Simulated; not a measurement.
# VHf3F6, a composed functional +U: a self-consistent calculation at fixed positions

Program: an electronic-structure code (development build), plane waves with its own PAW datasets. The cell is a known structure type with other elements put in, at an estimated volume. It was generated, and needn't be a real material.

## Input

Lengths are in Å, energies in eV and positions fractional. Keys for the starting density, mixing and convergence are left out.

```yaml
crystal:
  lattice:
    - [0.0, 5.6092132, 0.0]
    - [2.80724862, -2.80460711, 3.96642257]
    - [2.80724862, 2.80460711, -3.96642257]
  atoms:
    - { symbol: V, position: [0.0, 0.0, 0.0], spin: 2.0 }
    - { symbol: Hf, position: [0.5, 0.5, 0.5] }
    - { symbol: Hf, position: [0.7515, 0.2515, 0.7485] }
    - { symbol: Hf, position: [0.2485, 0.7485, 0.2515] }
    - { symbol: F, position: [0.2192, 0.2192, 0.7808] }
    - { symbol: F, position: [0.7808, 0.7808, 0.2192] }
    - { symbol: F, position: [0.2166, 0.2335, 0.2335] }
    - { symbol: F, position: [0.7834, 0.7665, 0.7665] }
    - { symbol: F, position: [0.7834, 0.2335, 0.2335] }
    - { symbol: F, position: [0.2166, 0.7665, 0.7665] }
kpoints:
  mp_grid: { grid: [4, 4, 4], shift: [0.0, 0.0, 0.0] }
magnetization:
  spin_polarized: true
scf:
  occupations: { method: methfessel_paxton, width: 0.0479 }
  lower_state_search: "off"
hamiltonian:
  pseudopotentials: { kind: paw }
  xc:
    exchange: { pbe: { weight: 1.0, kappa: 0.986, mu: 0.1874 } }
    correlation: { pbe: 1.0 }
  hubbard:
    projectors: all-electron-ortho-atomic
    sites: [{ species: V, l: d, u_eff: 7.0 }]
basis:
  ecutwfc: 420
```

## Result

- Free energy: -54766.9340 eV per cell, -5476.6934 eV per atom (its zero depends on the PAW datasets)
- Energy extrapolated to zero smearing: -54766.9339 eV per cell
- Valence electrons: 133
- k-points at the start of the run: 18
- Spin: collinear
- Total spin moment of the cell: about -3.2 μB

Electrons near each atom are the smooth valence density's integral over a sphere (radii in Å: V 1.40, Hf 1.40, F 0.96). The spheres may overlap, only waves up to 11 Å⁻¹ are summed, and the values aren't ionic charges. The spin moments are the program's own, from other spheres that don't overlap.

| Atom | Electrons | Spin moment, μB |
|---|---|---|
| V 1 | 15.57 | 1.81 |
| Hf 2 | 24.11 | -0.45 |
| Hf 3 | 23.77 | -1.09 |
| Hf 4 | 23.77 | -1.09 |
| F 5 | 6.85 | -0.08 |
| F 6 | 6.85 | -0.08 |
| F 7 | 6.83 | -0.08 |
| F 8 | 6.83 | -0.08 |
| F 9 | 6.83 | -0.08 |
| F 10 | 6.83 | -0.08 |

Eigenvalues of the Hubbard occupation matrices (spin up; spin down):

- V 1 3d: 0.16 0.17 0.94 0.95 0.95; 0.06 0.07 0.07 0.14 0.16

Long-wave Fourier components of the smooth valence density, as its integral over the cell times exp(-iG·r), in electrons:

| h k l | d, Å | Re | Im |
|---|---|---|---|
| 0 0 1 | 4.583 | -6.20 | 0.00 |
| 0 1 0 | 4.583 | -6.20 | 0.00 |
| 1 0 0 | 4.580 | -2.86 | 0.00 |
| 1 -1 1 | 4.580 | -2.86 | 0.00 |
| 1 0 1 | 3.968 | 2.35 | 0.00 |
| 1 -1 0 | 3.968 | 2.35 | 0.00 |
| 0 1 -1 | 3.966 | 2.69 | 0.00 |
| 0 1 1 | 2.807 | 47.8 | 0.00 |
| 1 0 -1 | 2.805 | 48.6 | 0.00 |
| 1 1 0 | 2.805 | 48.6 | 0.00 |
| 1 -2 1 | 2.805 | 48.6 | 0.00 |
| 1 -1 2 | 2.805 | 48.6 | 0.00 |
| 2 -1 1 | 2.805 | 49.2 | 0.00 |
| 1 0 2 | 2.393 | -9.21 | 0.00 |

This state isn't known to be the ground state.
